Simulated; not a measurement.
# Ag2Cd4Ga2S8, r2SCAN: a self-consistent calculation at fixed positions

Program: an electronic-structure code (development build), plane waves with its own PAW datasets. The cell is strained, with displaced atoms. It was generated, and needn't be a real material.

## Input

Lengths are in Å, energies in eV and positions fractional. Keys for the starting density, mixing and convergence are left out.

```yaml
crystal:
  lattice:
    - [7.970314, -0.01204, 0.057481]
    - [-0.010265, 7.075016, -0.099583]
    - [0.046619, -0.094732, 6.579734]
  atoms:
    - { symbol: Ag, position: [0.983452, 0.346821, 0.521319] }
    - { symbol: Ag, position: [0.506469, 0.666305, 0.000975] }
    - { symbol: Cd, position: [0.247806, 0.826678, 0.51398] }
    - { symbol: Cd, position: [0.242547, 0.170392, 0.018203] }
    - { symbol: Cd, position: [0.751877, 0.813836, 0.504113] }
    - { symbol: Cd, position: [0.757701, 0.178661, 0.001865] }
    - { symbol: Ga, position: [0.502599, 0.326067, 0.519939] }
    - { symbol: Ga, position: [0.000811, 0.683271, 0.014912] }
    - { symbol: S, position: [0.279122, 0.165197, 0.399958] }
    - { symbol: S, position: [0.224696, 0.823737, 0.893338] }
    - { symbol: S, position: [0.739583, 0.150766, 0.408198] }
    - { symbol: S, position: [0.750156, 0.832327, 0.896305] }
    - { symbol: S, position: [0.997884, 0.67801, 0.362309] }
    - { symbol: S, position: [0.499339, 0.315425, 0.872767] }
    - { symbol: S, position: [0.51668, 0.642542, 0.396602] }
    - { symbol: S, position: [0.998496, 0.35287, 0.899199] }
kpoints:
  mp_grid: { grid: [3, 3, 3], shift: [0.0, 0.0, 0.5] }
magnetization:
  spin_polarized: false
scf:
  occupations: { method: methfessel_paxton, width: 0.0213 }
  lower_state_search: "off"
hamiltonian:
  pseudopotentials: { kind: paw }
  xc: r2scan
basis:
  ecutwfc: 500
```

## Result

- Free energy: -63118.2793 eV per cell, -3944.8925 eV per atom (its zero depends on the PAW datasets)
- Energy extrapolated to zero smearing: -63118.2793 eV per cell
- Valence electrons: 192
- k-points at the start of the run: 14
- Spin: not polarised

Electrons near each atom are the smooth valence density's integral over a sphere (radii in Å: Ag 1.40, Cd 1.40, Ga 1.40, S 1.32). The spheres may overlap, only waves up to 11 Å⁻¹ are summed, and the values aren't ionic charges.

| Atom | Electrons |
|---|---|
| Ag 1 | 18.05 |
| Ag 2 | 18.09 |
| Cd 3 | 18.74 |
| Cd 4 | 18.76 |
| Cd 5 | 18.94 |
| Cd 6 | 18.81 |
| Ga 7 | 12.14 |
| Ga 8 | 12.18 |
| S 9 | 5.40 |
| S 10 | 5.46 |
| S 11 | 5.40 |
| S 12 | 5.43 |
| S 13 | 5.51 |
| S 14 | 5.45 |
| S 15 | 5.43 |
| S 16 | 5.46 |

Long-wave Fourier components of the smooth valence density, as the integral over the cell of the density times exp(-iG·r), in electrons:

| h k l | d, Å | Re | Im |
|---|---|---|---|
| 1 0 0 | 7.970 | 1.69 | 3.56 |
| 0 1 0 | 7.073 | 3.13 | 1.84 |
| 0 0 1 | 6.577 | 0.07 | 2.52 |
| 1 -1 0 | 5.297 | -0.25 | 2.73 |
| 1 1 0 | 5.283 | 0.37 | -8.93 |
| 1 0 1 | 5.109 | -7.24 | -2.10 |
| 1 0 -1 | 5.038 | -5.73 | -1.27 |
| 0 1 -1 | 4.886 | 0.37 | -10.9 |
| 0 1 1 | 4.750 | 3.44 | -13.7 |
| 1 -1 1 | 4.189 | 5.45 | 0.39 |
| 1 1 -1 | 4.143 | 5.09 | -4.02 |
| 1 1 1 | 4.095 | 7.24 | 1.69 |
| 1 -1 -1 | 4.065 | 8.94 | 6.62 |
| 2 0 0 | 3.985 | -12.2 | 0.50 |

This state isn't known to be the ground state.
